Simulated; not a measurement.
# Sn4Li10, PBE: a self-consistent calculation at fixed positions

Program: an electronic-structure code (development build), plane waves with its own PAW datasets. The cell is a slab in vacuum. It was generated, and needn't be a real material.

## Input

Lengths are in Å, energies in eV and positions fractional. Keys for the starting density, mixing and convergence are left out.

```yaml
crystal:
  lattice:
    - [7.43668, 0.0, 0.0]
    - [-1.722922, -4.38407, 0.0]
    - [0.0, 0.0, 24.66607801]
  atoms:
    - { symbol: Sn, position: [0.166266, 0.198366, 0.3646564] }
    - { symbol: Sn, position: [0.100571, 0.731443, 0.53387965] }
    - { symbol: Sn, position: [0.778671, 0.975044, 0.34460282] }
    - { symbol: Sn, position: [0.690747, 0.456654, 0.5049166] }
    - { symbol: Li, position: [0.425467, 0.816809, 0.43928719] }
    - { symbol: Li, position: [0.353016, 0.351303, 0.598634] }
    - { symbol: Li, position: [0.591915, 0.361273, 0.38887922] }
    - { symbol: Li, position: [0.472953, 0.876009, 0.56032157] }
    - { symbol: Li, position: [0.253795, 0.222203, 0.49185342] }
    - { symbol: Li, position: [0.139981, 0.687977, 0.65539718] }
    - { symbol: Li, position: [0.985898, 0.570672, 0.40991667] }
    - { symbol: Li, position: [0.899312, 0.097522, 0.58226516] }
    - { symbol: Li, position: [0.869782, 0.084533, 0.47089504] }
    - { symbol: Li, position: [0.744425, 0.513652, 0.62980939] }
kpoints:
  mp_grid: { grid: [3, 4, 1], shift: [0.0, 0.0, 0.0] }
magnetization:
  spin_polarized: false
scf:
  occupations: { method: fermi_dirac }
  lower_state_search: "off"
hamiltonian:
  pseudopotentials: { kind: paw }
  xc: pbe
efield:
  axis: 3
  dipole_correction: true
basis:
  ecutwfc: 420
```

## Result

- Free energy: -26144.2812 eV per cell, -1867.4487 eV per atom (its zero depends on the PAW datasets)
- Energy extrapolated to zero smearing: -26144.1756 eV per cell
- Valence electrons: 86
- k-points at the start of the run: 7
- Spin: not polarised

Electrons near each atom are the smooth valence density's integral over a sphere (radii in Å: Sn 1.40, Li 1.40). The spheres may overlap, only waves up to 11 Å⁻¹ are summed, and the values aren't ionic charges.

| Atom | Electrons |
|---|---|
| Sn 1 | 12.19 |
| Sn 2 | 12.31 |
| Sn 3 | 12.17 |
| Sn 4 | 12.25 |
| Li 5 | 2.44 |
| Li 6 | 2.49 |
| Li 7 | 2.59 |
| Li 8 | 2.64 |
| Li 9 | 2.78 |
| Li 10 | 2.36 |
| Li 11 | 2.64 |
| Li 12 | 2.54 |
| Li 13 | 2.69 |
| Li 14 | 2.41 |

Long-wave Fourier components of the smooth valence density, as its integral over the cell times exp(-iG·r), in electrons:

| h k l | d, Å | Re | Im |
|---|---|---|---|
| 0 0 1 | 24.666 | -69.2 | -15.0 |
| 0 0 2 | 12.333 | 31.5 | 15.5 |
| 0 0 3 | 8.222 | -0.11 | -0.18 |
| 1 0 0 | 6.921 | 13.3 | 5.16 |
| 1 0 1 | 6.664 | -5.36 | -7.10 |
| 1 0 -1 | 6.664 | -14.0 | 0.08 |
| 0 0 4 | 6.167 | -7.31 | -18.8 |
| 1 0 2 | 6.036 | -2.49 | 4.30 |
| 1 0 -2 | 6.036 | 6.02 | -2.84 |
| 1 0 3 | 5.295 | 4.83 | -0.12 |
| 1 0 -3 | 5.295 | 3.67 | -1.39 |
| 0 0 5 | 4.933 | -5.65 | 27.3 |
| 1 0 4 | 4.604 | -2.73 | -1.68 |
| 1 0 -4 | 4.604 | -6.07 | 10.9 |

This state isn't known to be the ground state.
